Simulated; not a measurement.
# Tl2Bi2Al, a composed functional: a self-consistent calculation at fixed positions

Program: an electronic-structure code (development build), plane waves with its own PAW datasets. The cell is a known structure type with other elements put in, at an estimated volume. It was generated, and needn't be a real material.

## Input

Lengths are in Å, energies in eV and positions fractional. Keys for the starting density, mixing and convergence are left out.

```yaml
crystal:
  lattice:
    - [2.466297, 4.271752, 0.0]
    - [-2.466297, 4.271752, 0.0]
    - [0.0, 0.0, 8.008948]
  atoms:
    - { symbol: Tl, position: [0.3333, 0.3334, 0.6299] }
    - { symbol: Tl, position: [0.6667, 0.6666, 0.3701] }
    - { symbol: Bi, position: [0.3333, 0.3334, 0.2422] }
    - { symbol: Bi, position: [0.6667, 0.6666, 0.7578] }
    - { symbol: Al, position: [0.0, 0.0, 0.0] }
kpoints:
  mp_grid: { grid: [3, 3, 1], shift: [0, 0, 0] }
magnetization:
  spin_polarized: false
scf:
  occupations: { method: fermi_dirac, width: 0.0375 }
hamiltonian:
  pseudopotentials: { kind: paw }
  xc:
    exchange: hjs_pbesol
    correlation: pbesol
    exx: { coeff: 0.296, omega: 0.183 }
basis:
  ecutwfc: 420
```

## Result

The hybrid ran on the mesh above. Its free energy and density were then corrected to a 4×4×3 mesh, by adding the change that a PBEsol run showed between the two meshes.

- Free energy: -47804.6440 eV per cell, -9560.9288 eV per atom (its zero depends on the PAW datasets)
- Valence electrons: 59
- k-points at the start of the run: 4
- Spin: not polarised

Electrons near each atom are the smooth valence density's integral over a sphere (radii in Å: Tl 1.40, Bi 1.40, Al 1.40). The spheres may overlap, only waves up to 11 Å⁻¹ are summed, and the values aren't ionic charges.

| Atom | Electrons |
|---|---|
| Tl 1 | 11.30 |
| Tl 2 | 11.30 |
| Bi 3 | 12.84 |
| Bi 4 | 12.84 |
| Al 5 | 1.52 |

Long-wave Fourier components of the smooth valence density, as its integral over the cell times exp(-iG·r), in electrons:

| h k l | d, Å | Re | Im |
|---|---|---|---|
| 0 0 1 | 8.009 | -12.4 | 0.00 |
| 1 0 0 | 4.272 | -18.7 | 0.00 |
| 1 1 0 | 4.272 | -18.7 | 0.00 |
| 0 1 0 | 4.272 | -18.7 | 0.00 |
| 0 0 2 | 4.005 | -20.4 | 0.00 |
| 1 0 1 | 3.769 | 0.12 | 0.00 |
| 1 0 -1 | 3.769 | 12.4 | 0.00 |
| 1 1 1 | 3.769 | 12.4 | 0.00 |
| 1 1 -1 | 3.769 | 0.12 | 0.00 |
| 0 1 1 | 3.769 | 0.11 | 0.00 |
| 0 1 -1 | 3.769 | 12.4 | 0.00 |
| 1 0 2 | 2.921 | -4.53 | 0.00 |
| 1 0 -2 | 2.921 | 21.2 | 0.00 |
| 1 1 2 | 2.921 | 21.2 | 0.00 |

This state isn't known to be the ground state.
